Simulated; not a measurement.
# ClSbLi2, r2SCAN: a self-consistent calculation at fixed positions

Program: an electronic-structure code (development build), plane waves with its own PAW datasets. The cell is a known structure type with other elements put in, then strained and with its atoms displaced. It was generated, and needn't be a real material.

## Input

Lengths are in Å, energies in eV and positions fractional. Keys for the starting density, mixing and convergence are left out.

```yaml
crystal:
  lattice:
    - [0.046146, 3.321934, 3.409815]
    - [3.462387, 0.009087, 3.446873]
    - [3.511781, 3.408386, -0.040307]
  atoms:
    - { symbol: Cl, position: [0.793833, 0.739206, 0.747391] }
    - { symbol: Sb, position: [0.024238, 0.998691, 0.016427] }
    - { symbol: Li, position: [0.269345, 0.318764, 0.202369] }
    - { symbol: Li, position: [0.517311, 0.508066, 0.451603] }
kpoints:
  mp_grid: { grid: [5, 5, 5], shift: [0.0, 0.5, 0.0] }
magnetization:
  spin_polarized: false
scf:
  occupations: { method: fermi_dirac }
  lower_state_search: "off"
hamiltonian:
  pseudopotentials: { kind: paw }
  xc: r2scan
basis:
  ecutwfc: 500
```

## Result

- Free energy: -7993.5156 eV per cell, -1998.3789 eV per atom (its zero depends on the PAW datasets)
- Energy extrapolated to zero smearing: -7993.4557 eV per cell
- Valence electrons: 28
- k-points at the start of the run: 63
- Spin: not polarised

Electrons near each atom are the smooth valence density's integral over a sphere (radii in Å: Cl 1.28, Sb 1.40, Li 1.40). The spheres may overlap, only waves up to 11 Å⁻¹ are summed, and the values aren't ionic charges.

| Atom | Electrons |
|---|---|
| Cl 1 | 6.19 |
| Sb 2 | 13.06 |
| Li 3 | 2.63 |
| Li 4 | 2.38 |

Long-wave Fourier components of the smooth valence density, as its integral over the cell times exp(-iG·r), in electrons:

| h k l | d, Å | Re | Im |
|---|---|---|---|
| 0 0 1 | 4.021 | 9.49 | 0.93 |
| 1 1 1 | 3.958 | 8.10 | -5.57 |
| 0 1 0 | 3.944 | 7.57 | 2.99 |
| 1 0 0 | 3.887 | 9.55 | 0.99 |
| 0 1 1 | 3.463 | 5.60 | -0.57 |
| 1 1 0 | 3.448 | 5.94 | 0.21 |
| 1 0 1 | 3.359 | 5.36 | -1.36 |
| 1 1 2 | 2.446 | 12.4 | -2.14 |
| 1 0 -1 | 2.444 | 12.6 | -2.42 |
| 1 2 1 | 2.443 | 12.3 | -2.86 |
| 0 1 -1 | 2.434 | 12.4 | -0.73 |
| 2 1 1 | 2.379 | 11.6 | -4.29 |
| 1 -1 0 | 2.378 | 12.2 | -1.50 |
| 0 1 2 | 2.103 | 4.73 | -2.15 |

This state isn't known to be the ground state.
